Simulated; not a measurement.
# SN2H6, r2SCAN: a self-consistent calculation at fixed positions

Program: an electronic-structure code (development build), plane waves with its own PAW datasets. The system is an isolated atom, molecule or cluster in a periodic box.

## Input

Lengths are in Å, energies in eV and positions fractional. Keys for the starting density, mixing and convergence are left out.

```yaml
crystal:
  lattice:
    - [12.209472, 0.0, 0.0]
    - [0.0, 12.209472, 0.0]
    - [0.0, 0.0, 12.209472]
  atoms:
    - { symbol: S, position: [0.5, 0.5, 0.5] }
    - { symbol: "N", position: [0.615376203, 0.5, 0.580039993] }
    - { symbol: H, position: [0.595661137, 0.5, 0.661222083] }
    - { symbol: H, position: [0.662300197, 0.432501615, 0.565163084] }
    - { symbol: H, position: [0.662300197, 0.567498385, 0.565163084] }
    - { symbol: "N", position: [0.384623797, 0.5, 0.580039993] }
    - { symbol: H, position: [0.404338863, 0.5, 0.661222083] }
    - { symbol: H, position: [0.337699803, 0.567498385, 0.565163084] }
    - { symbol: H, position: [0.337699803, 0.432501615, 0.565163084] }
kpoints:
  mp_grid: { grid: [1, 1, 1], shift: [0.0, 0.0, 0.0] }
magnetization:
  spin_polarized: false
scf:
  occupations: { method: gaussian, width: 0.0381 }
  lower_state_search: "off"
hamiltonian:
  pseudopotentials: { kind: paw }
  xc: r2scan
basis:
  ecutwfc: 500
```

## Result

- Free energy: -1766.0309 eV per cell, -196.2257 eV per atom (its zero depends on the PAW datasets)
- Energy extrapolated to zero smearing: -1766.0309 eV per cell
- Valence electrons: 22
- k-points at the start of the run: 1
- Spin: not polarised

Electrons near each atom are the smooth valence density's integral over a sphere (radii in Å: S 1.32, N 1.02, H 0.66). The spheres may overlap, only waves up to 11 Å⁻¹ are summed, and the values aren't ionic charges.

| Atom | Electrons |
|---|---|
| S 1 | 6.06 |
| N 2 | 5.64 |
| H 3 | 0.94 |
| H 4 | 0.95 |
| H 5 | 0.95 |
| N 6 | 5.64 |
| H 7 | 0.94 |
| H 8 | 0.95 |
| H 9 | 0.95 |

Long-wave Fourier components of the smooth valence density, as its integral over the cell times exp(-iG·r), in electrons:

| h k l | d, Å | Re | Im |
|---|---|---|---|
| 0 0 1 | 12.210 | -18.7 | 7.84 |
| 0 1 0 | 12.210 | -20.6 | 0.00 |
| 1 0 0 | 12.210 | -16.5 | 0.00 |
| 0 1 1 | 8.633 | 17.6 | -7.36 |
| 0 1 -1 | 8.633 | 17.6 | 7.36 |
| 1 0 1 | 8.633 | 14.2 | -5.34 |
| 1 0 -1 | 8.633 | 14.2 | 5.34 |
| 1 1 0 | 8.633 | 15.6 | 0.00 |
| 1 -1 0 | 8.633 | 15.6 | 0.00 |
| 1 1 1 | 7.049 | -13.4 | 5.07 |
| 1 1 -1 | 7.049 | -13.4 | -5.07 |
| 1 -1 1 | 7.049 | -13.4 | 5.07 |
| 1 -1 -1 | 7.049 | -13.4 | -5.07 |
| 0 0 2 | 6.105 | 11.3 | -11.6 |

This state isn't known to be the ground state.
